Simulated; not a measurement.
# Eu2As2Ag2, r2SCAN +U: a self-consistent calculation at fixed positions

Program: an electronic-structure code (development build), plane waves with its own PAW datasets. The cell matches entry 7209306 of the Crystallography Open Database, at 1.022 times its volume per atom.

## Input

Lengths are in Å, energies in eV and positions fractional. Keys for the starting density, mixing and convergence are left out.

```yaml
crystal:
  lattice:
    - [4.54924603, 0.0, 0.0]
    - [-2.27462301, 3.9397619, 0.0]
    - [0.0, 0.0, 8.16668236]
  atoms:
    - { symbol: Eu, position: [0.0, 0.0, 0.0] }
    - { symbol: Eu, position: [0.0, 0.0, 0.5] }
    - { symbol: As, position: [0.3333, 0.6667, 0.25] }
    - { symbol: As, position: [0.6666, 0.3333, 0.75] }
    - { symbol: Ag, position: [0.3333, 0.6667, 0.75] }
    - { symbol: Ag, position: [0.6666, 0.3333, 0.25] }
kpoints:
  mp_grid: { grid: [5, 5, 3], shift: [0.0, 0.0, 0.0] }
magnetization:
  spin_polarized: true
scf:
  occupations: { method: fermi_dirac, width: 0.0293 }
hamiltonian:
  pseudopotentials: { kind: paw }
  xc: r2scan
  hubbard:
    projectors: all-electron-ortho-atomic
    sites: [{ species: Eu, l: f, u_eff: 4.47 }]
basis:
  ecutwfc: 500
```

## Result

- Free energy: -42502.5903 eV per cell, -7083.7650 eV per atom (its zero depends on the PAW datasets)
- Energy extrapolated to zero smearing: -42502.5897 eV per cell
- Valence electrons: 102
- k-points at the start of the run: 18
- Spin: collinear
- Total spin moment of the cell: about 14.0 μB

Electrons near each atom are the smooth valence density's integral over a sphere (radii in Å: Eu 1.40, As 1.40, Ag 1.40). The spheres may overlap, only waves up to 11 Å⁻¹ are summed, and the values aren't ionic charges. The spin moments are the program's own, from other spheres that don't overlap.

| Atom | Electrons | Spin moment, μB |
|---|---|---|
| Eu 1 | 14.82 | 6.96 |
| Eu 2 | 14.82 | 6.96 |
| As 3 | 14.16 | -0.06 |
| As 4 | 14.16 | -0.06 |
| Ag 5 | 18.18 | -0.01 |
| Ag 6 | 18.18 | -0.01 |

Long-wave Fourier components of the smooth valence density, as its integral over the cell times exp(-iG·r), in electrons:

| h k l | d, Å | Re | Im |
|---|---|---|---|
| 0 0 2 | 4.083 | -29.7 | 0.00 |
| 1 0 0 | 3.940 | -2.88 | -0.01 |
| 1 -1 0 | 3.940 | -2.88 | -0.01 |
| 0 1 0 | 3.940 | -2.87 | 0.00 |
| 1 0 1 | 3.548 | 4.94 | 0.00 |
| 1 0 -1 | 3.548 | -4.94 | 0.00 |
| 1 -1 1 | 3.548 | -4.94 | 0.00 |
| 1 -1 -1 | 3.548 | 4.94 | 0.00 |
| 0 1 1 | 3.548 | -4.94 | 0.00 |
| 0 1 -1 | 3.548 | 4.94 | 0.00 |
| 1 0 2 | 2.835 | 40.5 | 0.01 |
| 1 0 -2 | 2.835 | 40.5 | 0.01 |
| 1 -1 2 | 2.835 | 40.5 | 0.01 |
| 1 -1 -2 | 2.835 | 40.5 | 0.01 |

This state isn't known to be the ground state.
